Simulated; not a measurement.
# Sb2Li2VAl, r2SCAN: a self-consistent calculation at fixed positions

Program: an electronic-structure code (development build), plane waves with its own PAW datasets. The cell is a crystal's, with a point defect. It was generated, and needn't be a real material.

## Input

Lengths are in Å, energies in eV and positions fractional. Keys for the starting density, mixing and convergence are left out.

```yaml
crystal:
  lattice:
    - [-3.231672, -0.015192, 3.265765]
    - [3.193806, 0.000433, 3.227899]
    - [0.015625, 6.331445, -0.01476]
  atoms:
    - { symbol: Sb, position: [0.997504, 0.024183, 0.54505] }
    - { symbol: Sb, position: [0.576604, 0.480808, 0.931921] }
    - { symbol: Li, position: [0.009002, 0.545832, 0.776844] }
    - { symbol: Li, position: [0.482358, 0.01585, 0.290951] }
    - { symbol: V, position: [0.033901, 0.490479, 0.244611] }
    - { symbol: Al, position: [0.519785, 0.973348, 0.796126] }
kpoints:
  mp_grid: { grid: [4, 4, 3], shift: [0.5, 0.0, 0.5] }
magnetization:
  spin_polarized: false
scf:
  occupations: { method: gaussian, width: 0.1386 }
  lower_state_search: "off"
hamiltonian:
  pseudopotentials: { kind: paw }
  xc: r2scan
basis:
  ecutwfc: 500
```

## Result

- Free energy: -16864.0902 eV per cell, -2810.6817 eV per atom (its zero depends on the PAW datasets)
- Energy extrapolated to zero smearing: -16864.0610 eV per cell
- Valence electrons: 52
- k-points at the start of the run: 24
- Spin: not polarised

Electrons near each atom are the smooth valence density's integral over a sphere (radii in Å: Sb 1.40, Li 1.40, V 1.40, Al 1.40). The spheres may overlap, only waves up to 11 Å⁻¹ are summed, and the values aren't ionic charges.

| Atom | Electrons |
|---|---|
| Sb 1 | 13.26 |
| Sb 2 | 13.47 |
| Li 3 | 3.15 |
| Li 4 | 2.60 |
| V 5 | 11.67 |
| Al 6 | 2.23 |

Long-wave Fourier components of the smooth valence density, as its integral over the cell times exp(-iG·r), in electrons:

| h k l | d, Å | Re | Im |
|---|---|---|---|
| 0 0 1 | 6.331 | 0.09 | -0.42 |
| 1 0 0 | 4.594 | 10.2 | 3.21 |
| 0 1 0 | 4.541 | -9.03 | -3.13 |
| 1 0 -1 | 3.730 | -13.3 | 11.4 |
| 1 0 1 | 3.707 | -21.8 | -2.80 |
| 0 1 1 | 3.690 | -20.8 | 5.48 |
| 0 1 -1 | 3.689 | -19.6 | -4.38 |
| 1 1 0 | 3.247 | 5.29 | -2.75 |
| 1 -1 0 | 3.212 | 4.41 | -2.12 |
| 0 0 2 | 3.166 | 1.44 | 3.38 |
| 1 1 -1 | 2.894 | -3.28 | -14.9 |
| 1 1 1 | 2.884 | 1.11 | 11.9 |
| 1 -1 -1 | 2.870 | -5.64 | -18.3 |
| 1 -1 1 | 2.859 | 1.82 | 6.97 |

This state isn't known to be the ground state.
